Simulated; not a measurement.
# Pd3In3La3, r2SCAN: a self-consistent calculation at fixed positions

Program: an electronic-structure code (development build), plane waves with its own PAW datasets. The cell is a known structure type with other elements put in, then strained and with its atoms displaced. It was generated, and needn't be a real material.

## Input

Lengths are in Å, energies in eV and positions fractional. Keys for the starting density, mixing and convergence are left out.

```yaml
crystal:
  lattice:
    - [7.498912, -0.006726, 0.011035]
    - [-3.755281, 6.496903, -0.032071]
    - [0.006162, -0.017122, 4.179766]
  atoms:
    - { symbol: Pd, position: [0.001797, 0.02223, 0.510653] }
    - { symbol: In, position: [0.217099, 0.981399, 0.951411] }
    - { symbol: In, position: [0.740741, 0.745577, 0.009532] }
    - { symbol: In, position: [0.020018, 0.243668, 0.013989] }
    - { symbol: Pd, position: [0.320028, 0.669647, 0.969085] }
    - { symbol: Pd, position: [0.679669, 0.344272, 0.00014] }
    - { symbol: La, position: [0.591532, 0.017676, 0.519402] }
    - { symbol: La, position: [0.41702, 0.418082, 0.535619] }
    - { symbol: La, position: [0.026448, 0.595937, 0.469702] }
kpoints:
  mp_grid: { grid: [3, 3, 4], shift: [0.0, 0.5, 0.5] }
magnetization:
  spin_polarized: false
scf:
  occupations: { method: fermi_dirac }
  lower_state_search: "off"
hamiltonian:
  pseudopotentials: { kind: paw }
  xc: r2scan
basis:
  ecutwfc: 500
```

## Result

- Free energy: -56593.7981 eV per cell, -6288.1998 eV per atom (its zero depends on the PAW datasets)
- Energy extrapolated to zero smearing: -56593.6987 eV per cell
- Valence electrons: 126
- k-points at the start of the run: 18
- Spin: not polarised

Electrons near each atom are the smooth valence density's integral over a sphere (radii in Å: Pd 1.40, In 1.40, La 1.40). The spheres may overlap, only waves up to 11 Å⁻¹ are summed, and the values aren't ionic charges.

| Atom | Electrons |
|---|---|
| Pd 1 | 17.53 |
| In 2 | 11.68 |
| In 3 | 11.61 |
| In 4 | 11.71 |
| Pd 5 | 17.48 |
| Pd 6 | 17.40 |
| La 7 | 8.25 |
| La 8 | 8.28 |
| La 9 | 8.30 |

Long-wave Fourier components of the smooth valence density, as the integral over the cell of the density times exp(-iG·r), in electrons:

| h k l | d, Å | Re | Im |
|---|---|---|---|
| 1 -1 0 | 6.499 | 5.70 | 1.79 |
| 0 1 0 | 6.493 | 4.58 | -0.52 |
| 1 0 0 | 6.489 | 9.21 | -2.44 |
| 0 0 1 | 4.180 | 24.1 | 6.17 |
| 1 -2 0 | 3.752 | 23.8 | -0.85 |
| 2 -1 0 | 3.749 | 26.1 | 8.81 |
| 1 1 0 | 3.746 | 28.0 | -9.43 |
| 0 1 -1 | 3.528 | -13.4 | 0.70 |
| 1 -1 1 | 3.526 | -12.0 | -1.75 |
| 1 0 -1 | 3.516 | -16.3 | 3.22 |
| 1 0 1 | 3.511 | -5.56 | -2.47 |
| 1 -1 -1 | 3.505 | -12.9 | -2.60 |
| 0 1 1 | 3.502 | -16.3 | 5.95 |
| 2 -2 0 | 3.249 | 4.75 | 3.91 |

This state isn't known to be the ground state.
